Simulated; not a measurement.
# RbOF2V, PBE +U with spin-orbit coupling: a self-consistent calculation at fixed positions

Program: an electronic-structure code (development build), plane waves with its own PAW datasets. The cell is a crystal's, with a point defect. It was generated, and needn't be a real material.

## Input

Lengths are in Å, energies in eV and positions fractional. Keys for the starting density, mixing and convergence are left out.

```yaml
crystal:
  lattice:
    - [4.260963, 0.058171, -0.026664]
    - [0.058171, 4.271733, 0.07593]
    - [-0.026664, 0.07593, 4.056229]
  atoms:
    - { symbol: Rb, position: [0.008833, 0.975636, 0.01169] }
    - { symbol: O, position: [0.466788, 0.482692, 0.990857] }
    - { symbol: F, position: [0.016333, 0.481496, 0.515656] }
    - { symbol: F, position: [0.520602, 0.003482, 0.474157] }
    - { symbol: V, position: [0.485447, 0.495127, 0.483001], spin: 2, spin_axis: [-0.00657, 0.01872, 0.9998] }
kpoints:
  mp_grid: { grid: [4, 4, 5], shift: [0.0, 0.5, 0.5] }
magnetization:
  noncollinear: true
  spin_orbit: true
scf:
  occupations: { method: fermi_dirac, width: 0.0235 }
hamiltonian:
  pseudopotentials: { kind: paw_fr }
  xc: pbe
  hubbard:
    projectors: all-electron-ortho-atomic
    sites: [{ species: V, l: d, u_eff: 5.41 }]
basis:
  ecutwfc: 420
```

## Result

- Free energy: -8365.6198 eV per cell, -1673.1240 eV per atom (its zero depends on the PAW datasets)
- Energy extrapolated to zero smearing: -8365.6198 eV per cell
- Valence electrons: 42
- k-points at the start of the run: 80
- Spin: spinor wavefunctions
- Total spin moment of the cell: about (0.0, 0.1, 2.0) μB

Electrons near each atom are the smooth valence density's integral over a sphere (radii in Å: Rb 1.40, O 0.95, F 0.96, V 1.40). The spheres may overlap, only waves up to 11 Å⁻¹ are summed, and the values aren't ionic charges. The spin moments are the program's own, under a smooth weight round each atom that overlaps its neighbours', so an atom can show some of a neighbour's spin and they needn't add up to the total.

| Atom | Electrons | Spin moment (x, y, z), μB |
|---|---|---|
| Rb 1 | 7.50 | 0.00, 0.00, 0.00 |
| O 2 | 5.65 | 0.00, 0.00, 0.07 |
| F 3 | 6.73 | 0.00, 0.01, 0.12 |
| F 4 | 6.72 | 0.00, 0.01, 0.12 |
| V 5 | 12.03 | 0.01, 0.09, 1.76 |

Eigenvalues of the Hubbard occupation matrices (spin and orbital together):

- V 5 3d: 0.04 0.08 0.10 0.10 0.12 0.20 0.20 0.25 0.99 1.00

Long-wave Fourier components of the smooth valence density, as its integral over the cell times exp(-iG·r), in electrons:

| h k l | d, Å | Re | Im |
|---|---|---|---|
| 0 1 0 | 4.268 | -9.32 | -0.86 |
| 1 0 0 | 4.260 | -9.19 | -2.19 |
| 0 0 1 | 4.054 | -10.8 | -1.54 |
| 1 1 0 | 3.058 | 5.84 | 3.67 |
| 0 1 1 | 2.995 | 7.73 | 0.03 |
| 1 -1 0 | 2.974 | 5.76 | 1.89 |
| 1 0 -1 | 2.957 | 7.44 | -2.26 |
| 1 0 1 | 2.917 | 7.59 | 1.16 |
| 0 1 -1 | 2.887 | 7.28 | 2.20 |
| 1 1 1 | 2.461 | 9.49 | -0.50 |
| 1 -1 -1 | 2.439 | 9.27 | -1.79 |
| 1 1 -1 | 2.422 | 8.96 | 0.42 |
| 1 -1 1 | 2.359 | 8.80 | -2.56 |
| 0 2 0 | 2.134 | 19.9 | 2.53 |

This state isn't known to be the ground state.
